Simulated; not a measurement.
# In3, revPBE: a self-consistent calculation at fixed positions

Program: an electronic-structure code (development build), plane waves with its own PAW datasets. The cell is a crystal's, with a point defect. It was generated, and needn't be a real material.

## Input

Lengths are in Å, energies in eV and positions fractional. Keys for the starting density, mixing and convergence are left out.

```yaml
crystal:
  lattice:
    - [4.474468, 0.061309, 0.009612]
    - [0.061309, 4.483933, -0.064203]
    - [0.009612, -0.064203, 4.382366]
  atoms:
    - { symbol: In, position: [0.0033, 0.509834, 0.42731] }
    - { symbol: In, position: [0.579301, 0.989751, 0.496098] }
    - { symbol: In, position: [0.565535, 0.509905, 0.958403] }
kpoints:
  mp_grid: { grid: [4, 4, 4], shift: [0.5, 0.0, 0.5] }
magnetization:
  spin_polarized: false
scf:
  occupations: { method: fermi_dirac }
  lower_state_search: "off"
hamiltonian:
  pseudopotentials: { kind: paw }
  xc: revpbe
basis:
  ecutwfc: 420
```

## Result

- Free energy: -16810.9164 eV per cell, -5603.6388 eV per atom (its zero depends on the PAW datasets)
- Energy extrapolated to zero smearing: -16810.8800 eV per cell
- Valence electrons: 39
- k-points at the start of the run: 32
- Spin: not polarised

Electrons near each atom are the smooth valence density's integral over a sphere (radii in Å: In 1.40). The spheres may overlap, only waves up to 11 Å⁻¹ are summed, and the values aren't ionic charges.

| Atom | Electrons |
|---|---|
| In 1 | 11.45 |
| In 2 | 11.42 |
| In 3 | 11.44 |

Long-wave Fourier components of the smooth valence density, as its integral over the cell times exp(-iG·r), in electrons:

| h k l | d, Å | Re | Im |
|---|---|---|---|
| 0 1 0 | 4.481 | -9.89 | 1.86 |
| 1 0 0 | 4.473 | -7.83 | 8.44 |
| 0 0 1 | 4.381 | -9.06 | -2.02 |
| 1 1 0 | 3.210 | -8.07 | 0.34 |
| 0 1 -1 | 3.179 | -8.50 | -1.74 |
| 1 0 1 | 3.138 | -7.80 | -5.72 |
| 1 -1 0 | 3.123 | -7.02 | 1.14 |
| 1 0 -1 | 3.122 | -6.22 | 4.51 |
| 0 1 1 | 3.088 | -8.09 | 0.77 |
| 1 1 -1 | 2.611 | 16.4 | -10.7 |
| 1 -1 1 | 2.572 | 17.7 | -0.81 |
| 1 1 1 | 2.568 | 18.3 | -1.59 |
| 1 -1 -1 | 2.515 | 16.2 | -9.69 |
| 0 2 0 | 2.241 | 16.4 | -0.67 |

This state isn't known to be the ground state.
